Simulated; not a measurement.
# Cs2PdC2, PBE: a self-consistent calculation at fixed positions

Program: an electronic-structure code (development build), plane waves with its own PAW datasets. The cell is strained, with displaced atoms. It was generated, and needn't be a real material.

## Input

Lengths are in Å, energies in eV and positions fractional. Keys for the starting density, mixing and convergence are left out.

```yaml
crystal:
  lattice:
    - [3.092051, 5.103949, 0.250746]
    - [-2.880089, 4.981572, 0.021673]
    - [0.215793, 0.148164, 5.161284]
  atoms:
    - { symbol: Cs, position: [0.343008, 0.3392, 0.265457] }
    - { symbol: Cs, position: [0.671831, 0.664121, 0.735055] }
    - { symbol: Pd, position: [0.026504, 0.995637, 0.996939] }
    - { symbol: C, position: [0.006551, 0.021552, 0.384525] }
    - { symbol: C, position: [0.003351, 0.999768, 0.612026] }
kpoints:
  mp_grid: { grid: [4, 4, 4], shift: [0.0, 0.0, 0.0] }
magnetization:
  spin_polarized: false
scf:
  occupations: { method: fermi_dirac, width: 0.0282 }
  lower_state_search: "off"
hamiltonian:
  pseudopotentials: { kind: paw }
  xc: pbe
basis:
  ecutwfc: 420
```

## Result

- Free energy: -18815.6877 eV per cell, -3763.1375 eV per atom (its zero depends on the PAW datasets)
- Energy extrapolated to zero smearing: -18815.6877 eV per cell
- Valence electrons: 44
- k-points at the start of the run: 36
- Spin: not polarised

Electrons near each atom are the smooth valence density's integral over a sphere (radii in Å: Cs 1.40, Pd 1.40, C 1.06). The spheres may overlap, only waves up to 11 Å⁻¹ are summed, and the values aren't ionic charges.

| Atom | Electrons |
|---|---|
| Cs 1 | 6.69 |
| Cs 2 | 6.69 |
| Pd 3 | 17.54 |
| C 4 | 4.48 |
| C 5 | 4.48 |

Long-wave Fourier components of the smooth valence density, as its integral over the cell times exp(-iG·r), in electrons:

| h k l | d, Å | Re | Im |
|---|---|---|---|
| 1 0 0 | 5.213 | 16.2 | -2.52 |
| 0 0 1 | 5.144 | 9.20 | 0.25 |
| 0 1 0 | 5.041 | 16.2 | 0.03 |
| 1 1 0 | 5.034 | 16.7 | -2.50 |
| 1 0 1 | 3.851 | 1.86 | -1.58 |
| 1 1 1 | 3.698 | 16.6 | -1.68 |
| 0 1 -1 | 3.674 | 17.0 | 0.36 |
| 0 1 1 | 3.531 | 2.23 | 0.94 |
| 1 1 -1 | 3.506 | 2.39 | -1.26 |
| 1 0 -1 | 3.497 | 15.8 | -2.56 |
| 1 -1 0 | 2.977 | 21.8 | -2.27 |
| 2 1 0 | 2.972 | 21.3 | -4.67 |
| 1 2 0 | 2.877 | 20.9 | -2.34 |
| 2 1 1 | 2.676 | 6.06 | -2.50 |

This state isn't known to be the ground state.
